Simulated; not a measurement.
# PdRb2Br6Cl, PBE0: a self-consistent calculation at fixed positions

Program: an electronic-structure code (development build), plane waves with its own PAW datasets. The cell is a crystal's, with a point defect. It was generated, and needn't be a real material.

## Input

Lengths are in Å, energies in eV and positions fractional. Keys for the starting density, mixing and convergence are left out.

```yaml
crystal:
  lattice:
    - [-0.133036, 5.100772, 4.849255]
    - [4.911771, -0.074622, 4.790841]
    - [4.92574, 5.056327, -0.088592]
  atoms:
    - { symbol: Pd, position: [0.005783, 0.982013, 0.996262] }
    - { symbol: Rb, position: [0.247132, 0.257654, 0.249726] }
    - { symbol: Rb, position: [0.749856, 0.745685, 0.748108] }
    - { symbol: Br, position: [0.738212, 0.247086, 0.247752] }
    - { symbol: Br, position: [0.245278, 0.74287, 0.251] }
    - { symbol: Br, position: [0.261383, 0.740036, 0.75165] }
    - { symbol: Br, position: [0.742806, 0.265612, 0.756974] }
    - { symbol: Br, position: [0.249915, 0.248423, 0.75546] }
    - { symbol: Br, position: [0.753596, 0.748496, 0.255305] }
    - { symbol: Cl, position: [0.569399, 0.328024, 0.54138] }
kpoints:
  mp_grid: { grid: [2, 2, 2], shift: [0, 0, 0] }
magnetization:
  spin_polarized: false
scf:
  occupations: { method: cold, width: 0.2101 }
hamiltonian:
  pseudopotentials: { kind: paw }
  xc: pbe0
total_charge: 2
basis:
  ecutwfc: 420
```

## Result

The hybrid ran on the mesh above. Its free energy and density were then corrected to a 3×3×3 mesh, by adding the change that a PBE run showed between the two meshes.

- Free energy: -31318.1548 eV per cell, -3131.8155 eV per atom (its zero depends on the PAW datasets)
- Valence electrons: 83
- k-points at the start of the run: 8
- Spin: not polarised

Electrons near each atom are the smooth valence density's integral over a sphere (radii in Å: Pd 1.40, Rb 1.40, Br 1.40, Cl 1.28). The spheres may overlap, only waves up to 11 Å⁻¹ are summed, and the values aren't ionic charges.

| Atom | Electrons |
|---|---|
| Pd 1 | 17.33 |
| Rb 2 | 7.44 |
| Rb 3 | 7.44 |
| Br 4 | 6.31 |
| Br 5 | 5.97 |
| Br 6 | 5.99 |
| Br 7 | 6.16 |
| Br 8 | 6.21 |
| Br 9 | 6.05 |
| Cl 10 | 6.59 |

Long-wave Fourier components of the smooth valence density, as its integral over the cell times exp(-iG·r), in electrons:

| h k l | d, Å | Re | Im |
|---|---|---|---|
| 1 0 0 | 5.847 | 10.0 | 1.62 |
| 0 0 1 | 5.782 | 10.6 | 1.70 |
| 0 1 0 | 5.752 | 11.4 | -2.69 |
| 1 1 1 | 5.642 | 12.6 | -0.37 |
| 1 0 1 | 5.115 | 15.9 | -4.35 |
| 0 1 1 | 4.983 | 15.4 | 4.74 |
| 1 1 0 | 4.863 | 15.8 | 4.77 |
| 1 -1 0 | 3.612 | 15.9 | -6.20 |
| 0 1 -1 | 3.536 | 16.3 | 4.87 |
| 1 0 -1 | 3.533 | 19.4 | -1.19 |
| 1 1 2 | 3.527 | 19.3 | 1.71 |
| 2 1 1 | 3.513 | 19.3 | 1.24 |
| 1 2 1 | 3.429 | 15.4 | 5.88 |
| 2 0 1 | 3.086 | 9.42 | 2.57 |

This state isn't known to be the ground state.
